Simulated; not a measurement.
# Au2Cs2Cl6, r2SCAN: a self-consistent calculation at fixed positions

Program: an electronic-structure code (development build), plane waves with its own PAW datasets. The cell is a slab in vacuum. It was generated, and needn't be a real material.

## Input

Lengths are in Å, energies in eV and positions fractional. Keys for the starting density, mixing and convergence are left out.

```yaml
crystal:
  lattice:
    - [7.479921, 0.0, 0.0]
    - [3.71008, -6.587916, 0.0]
    - [0.0, 0.0, 18.416408]
  atoms:
    - { symbol: Au, position: [0.873472, 0.842061, 0.126367] }
    - { symbol: Au, position: [0.221481, 0.162963, 0.292978] }
    - { symbol: Cs, position: [0.552436, 0.506855, 0.210052] }
    - { symbol: Cs, position: [0.201616, 0.195334, 0.049235] }
    - { symbol: Cl, position: [0.072917, 0.451386, 0.227039] }
    - { symbol: Cl, position: [0.679619, 0.251816, 0.034283] }
    - { symbol: Cl, position: [0.035461, 0.993972, 0.205985] }
    - { symbol: Cl, position: [0.181785, 0.716762, 0.052625] }
    - { symbol: Cl, position: [0.719431, 0.706457, 0.05607] }
    - { symbol: Cl, position: [0.564194, 0.995606, 0.203756] }
kpoints:
  mp_grid: { grid: [3, 3, 1], shift: [0.0, 0.5, 0.0] }
magnetization:
  spin_polarized: false
scf:
  occupations: { method: fermi_dirac }
  lower_state_search: "off"
hamiltonian:
  pseudopotentials: { kind: paw }
  xc: r2scan
basis:
  ecutwfc: 500
```

## Result

- Free energy: -44209.3706 eV per cell, -4420.9371 eV per atom (its zero depends on the PAW datasets)
- Energy extrapolated to zero smearing: -44209.3316 eV per cell
- Valence electrons: 98
- k-points at the start of the run: 5
- Spin: not polarised

Electrons near each atom are the smooth valence density's integral over a sphere (radii in Å: Au 1.40, Cs 1.40, Cl 1.28). The spheres may overlap, only waves up to 11 Å⁻¹ are summed, and the values aren't ionic charges.

| Atom | Electrons |
|---|---|
| Au 1 | 17.74 |
| Au 2 | 17.72 |
| Cs 3 | 6.67 |
| Cs 4 | 6.67 |
| Cl 5 | 6.25 |
| Cl 6 | 6.12 |
| Cl 7 | 6.17 |
| Cl 8 | 6.14 |
| Cl 9 | 6.21 |
| Cl 10 | 6.17 |

Long-wave Fourier components of the smooth valence density, as the integral over the cell of the density times exp(-iG·r), in electrons:

| h k l | d, Å | Re | Im |
|---|---|---|---|
| 0 0 1 | 18.416 | 43.3 | -68.5 |
| 0 0 2 | 9.208 | -17.2 | -36.9 |
| 0 1 0 | 6.588 | 16.9 | -2.34 |
| 1 0 0 | 6.518 | 15.0 | -4.33 |
| 1 1 0 | 6.492 | -15.9 | 4.38 |
| 0 1 1 | 6.203 | 0.00 | -1.49 |
| 0 1 -1 | 6.203 | 8.64 | 26.5 |
| 1 0 1 | 6.144 | -0.32 | 1.63 |
| 1 0 -1 | 6.144 | 14.5 | 24.3 |
| 0 0 3 | 6.139 | -0.96 | -0.86 |
| 1 1 1 | 6.123 | 1.73 | 28.6 |
| 1 1 -1 | 6.123 | 1.48 | -1.16 |
| 0 1 2 | 5.358 | 14.5 | 5.68 |
| 0 1 -2 | 5.358 | -28.3 | 16.8 |

This state isn't known to be the ground state.
